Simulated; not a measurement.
# Na2Sn2As2, a composed functional: a self-consistent calculation at fixed positions

Program: an electronic-structure code (development build), plane waves with its own PAW datasets. The cell is a crystal's, with a point defect. It was generated, and needn't be a real material.

## Input

Lengths are in Å, energies in eV and positions fractional. Keys for the starting density, mixing and convergence are left out.

```yaml
crystal:
  lattice:
    - [2.055116, 3.560863, -0.001388]
    - [-2.029919, 3.546315, -0.004475]
    - [0.009048, -0.009921, 12.015066]
  atoms:
    - { symbol: Na, position: [0.999631, 0.004893, 0.345307] }
    - { symbol: Sn, position: [0.854705, 0.037539, 0.847941] }
    - { symbol: As, position: [0.344597, 0.328607, 0.488515] }
    - { symbol: As, position: [0.705517, 0.659798, 0.944409] }
    - { symbol: Sn, position: [0.652498, 0.666596, 0.656997] }
    - { symbol: Na, position: [0.287152, 0.387225, 0.144655] }
kpoints:
  mp_grid: { grid: [3, 3, 1], shift: [0, 0, 0] }
magnetization:
  spin_polarized: false
scf:
  occupations: { method: cold, width: 0.0627 }
hamiltonian:
  pseudopotentials: { kind: paw }
  xc: { exchange: pbe, correlation: pbe, exx: { coeff: 0.443 } }
basis:
  ecutwfc: 420
```

## Result

The hybrid ran on the mesh above. Its free energy and density were then corrected to a 5×5×2 mesh, by adding the change that a PBE run showed between the two meshes.

- Free energy: -24748.7409 eV per cell, -4124.7902 eV per atom (its zero depends on the PAW datasets)
- Valence electrons: 76
- k-points at the start of the run: 5
- Spin: not polarised

Electrons near each atom are the smooth valence density's integral over a sphere (radii in Å: Na 1.40, Sn 1.40, As 1.40). The spheres may overlap, only waves up to 11 Å⁻¹ are summed, and the values aren't ionic charges.

| Atom | Electrons |
|---|---|
| Na 1 | 8.28 |
| Sn 2 | 12.40 |
| As 3 | 13.77 |
| As 4 | 14.29 |
| Sn 5 | 11.96 |
| Na 6 | 8.18 |

Long-wave Fourier components of the smooth valence density, as the integral over the cell of the density times exp(-iG·r), in electrons:

| h k l | d, Å | Re | Im |
|---|---|---|---|
| 0 0 1 | 12.015 | -0.12 | 12.0 |
| 0 0 2 | 6.008 | 10.3 | 10.6 |
| 0 0 3 | 4.005 | -4.90 | 7.35 |
| 1 1 0 | 3.554 | -5.43 | 4.92 |
| 1 0 0 | 3.553 | -3.48 | 9.57 |
| 0 1 0 | 3.531 | -5.15 | 0.71 |
| 1 1 -1 | 3.409 | -12.0 | -2.99 |
| 1 0 1 | 3.407 | -17.2 | 9.88 |
| 1 0 -1 | 3.406 | 25.8 | 19.5 |
| 1 1 1 | 3.406 | 8.76 | -8.40 |
| 0 1 -1 | 3.389 | 12.2 | 9.80 |
| 0 1 1 | 3.386 | -12.4 | 10.3 |
| 1 1 -2 | 3.061 | -10.2 | -10.6 |
| 1 0 2 | 3.058 | -21.0 | 10.1 |

This state isn't known to be the ground state.
